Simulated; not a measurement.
# F3Bi, PBE: a self-consistent calculation at fixed positions

Program: an electronic-structure code (development build), plane waves with its own PAW datasets. The cell is strained, with displaced atoms. It was generated, and needn't be a real material.

## Input

Lengths are in Å, energies in eV and positions fractional. Keys for the starting density, mixing and convergence are left out.

```yaml
crystal:
  lattice:
    - [-0.011825, 2.790874, 2.807208]
    - [2.93297, -0.040946, 2.83633]
    - [2.900738, 2.787764, -0.008715]
  atoms:
    - { symbol: F, position: [0.294095, 0.188628, 0.238967] }
    - { symbol: F, position: [0.802447, 0.80052, 0.629513] }
    - { symbol: Bi, position: [0.077641, 0.053238, 0.913719] }
    - { symbol: F, position: [0.499468, 0.463157, 0.55343] }
kpoints:
  mp_grid: { grid: [6, 5, 6], shift: [0.0, 0.0, 0.5] }
magnetization:
  spin_polarized: false
scf:
  occupations: { method: gaussian, width: 0.0134 }
  lower_state_search: "off"
hamiltonian:
  pseudopotentials: { kind: paw }
  xc: pbe
basis:
  ecutwfc: 420
```

## Result

- Free energy: -14821.5155 eV per cell, -3705.3789 eV per atom (its zero depends on the PAW datasets)
- Energy extrapolated to zero smearing: -14821.5155 eV per cell
- Valence electrons: 36
- k-points at the start of the run: 90
- Spin: not polarised

Electrons near each atom are the smooth valence density's integral over a sphere (radii in Å: F 0.96, Bi 1.40). The spheres may overlap, only waves up to 11 Å⁻¹ are summed, and the values aren't ionic charges.

| Atom | Electrons |
|---|---|
| F 1 | 6.75 |
| F 2 | 6.73 |
| Bi 3 | 12.47 |
| F 4 | 6.71 |

Long-wave Fourier components of the smooth valence density, as its integral over the cell times exp(-iG·r), in electrons:

| h k l | d, Å | Re | Im |
|---|---|---|---|
| 0 1 0 | 3.332 | 6.45 | -4.00 |
| 1 0 0 | 3.287 | 2.03 | -4.07 |
| 0 0 1 | 3.283 | -1.74 | 4.72 |
| 1 1 1 | 3.268 | 2.00 | -1.77 |
| 0 1 1 | 2.922 | 3.10 | -3.68 |
| 1 1 0 | 2.826 | 0.71 | -1.47 |
| 1 0 1 | 2.809 | 2.33 | -2.44 |
| 1 -1 0 | 2.041 | 16.0 | -4.21 |
| 1 2 1 | 2.039 | 15.3 | -0.78 |
| 1 0 -1 | 2.025 | 11.9 | -7.53 |
| 1 1 2 | 2.010 | 14.5 | 3.53 |
| 0 1 -1 | 2.006 | 12.0 | -3.58 |
| 2 1 1 | 1.979 | 14.9 | -4.66 |
| 0 2 1 | 1.764 | -2.03 | -2.01 |

This state isn't known to be the ground state.
